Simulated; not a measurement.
# F6Rb2Co, r2SCAN +U: a self-consistent calculation at fixed positions

Program: an electronic-structure code (development build), plane waves with its own PAW datasets. The cell is a slab in vacuum. It was generated, and needn't be a real material.

## Input

Lengths are in Å, energies in eV and positions fractional. Keys for the starting density, mixing and convergence are left out.

```yaml
crystal:
  lattice:
    - [6.095545, 0.0, 0.0]
    - [0.011875, -6.2339, 0.0]
    - [0.0, 0.0, 14.598701]
  atoms:
    - { symbol: F, position: [0.410812, 0.991089, 0.127247] }
    - { symbol: F, position: [0.428556, 0.568105, 0.151649] }
    - { symbol: F, position: [0.066189, 0.564921, 0.133395] }
    - { symbol: F, position: [0.993869, 0.97088, 0.119601] }
    - { symbol: F, position: [0.226549, 0.739501, 0.261091] }
    - { symbol: F, position: [0.253919, 0.788967, 0.02155] }
    - { symbol: Rb, position: [0.731009, 0.765989, 0.279481] }
    - { symbol: Rb, position: [0.235691, 0.261434, 0.280483] }
    - { symbol: Co, position: [0.208764, 0.802453, 0.162592] }
kpoints:
  mp_grid: { grid: [3, 3, 1], shift: [0.5, 0.5, 0.0] }
magnetization:
  spin_polarized: true
scf:
  occupations: { method: fermi_dirac }
hamiltonian:
  pseudopotentials: { kind: paw }
  xc: r2scan
  hubbard:
    projectors: all-electron-ortho-atomic
    sites: [{ species: Co, l: d, u_eff: 6.19 }]
basis:
  ecutwfc: 500
```

## Result

- Free energy: -16539.8016 eV per cell, -1837.7557 eV per atom (its zero depends on the PAW datasets)
- Energy extrapolated to zero smearing: -16539.7573 eV per cell
- Valence electrons: 77
- k-points at the start of the run: 5
- Spin: collinear
- Total spin moment of the cell: about 4.8 μB

Electrons near each atom are the smooth valence density's integral over a sphere (radii in Å: F 0.96, Rb 1.40, Co 1.39). The spheres may overlap, only waves up to 11 Å⁻¹ are summed, and the values aren't ionic charges. The spin moments are the program's own, from other spheres that don't overlap.

| Atom | Electrons | Spin moment, μB |
|---|---|---|
| F 1 | 6.72 | 0.21 |
| F 2 | 6.71 | 0.05 |
| F 3 | 6.76 | 0.13 |
| F 4 | 6.74 | 0.12 |
| F 5 | 7.08 | 0.14 |
| F 6 | 6.43 | 0.71 |
| Rb 7 | 7.43 | 0.00 |
| Rb 8 | 7.43 | 0.00 |
| Co 9 | 19.57 | 2.75 |

Eigenvalues of the Hubbard occupation matrices (spin up; spin down):

- Co 9 3d: 0.98 0.99 0.99 0.99 1.00; 0.12 0.13 0.25 0.27 0.99

Long-wave Fourier components of the smooth valence density, as its integral over the cell times exp(-iG·r), in electrons:

| h k l | d, Å | Re | Im |
|---|---|---|---|
| 0 0 1 | 14.599 | 31.3 | -59.4 |
| 0 0 2 | 7.299 | -24.0 | -36.7 |
| 0 1 0 | 6.234 | 7.24 | 34.7 |
| 1 0 0 | 6.096 | 5.61 | -37.0 |
| 0 1 1 | 5.733 | 30.9 | 13.9 |
| 0 1 -1 | 5.733 | -19.1 | 21.5 |
| 1 0 1 | 5.625 | -23.3 | -23.3 |
| 1 0 -1 | 5.625 | 29.9 | -15.0 |
| 0 0 3 | 4.866 | -21.0 | -1.64 |
| 0 1 2 | 4.740 | 21.9 | -13.7 |
| 0 1 -2 | 4.740 | -17.0 | -2.10 |
| 1 0 2 | 4.679 | -22.0 | 3.50 |
| 1 0 -2 | 4.679 | 20.6 | 12.5 |
| 1 1 0 | 4.362 | 17.4 | 1.01 |

This state isn't known to be the ground state.
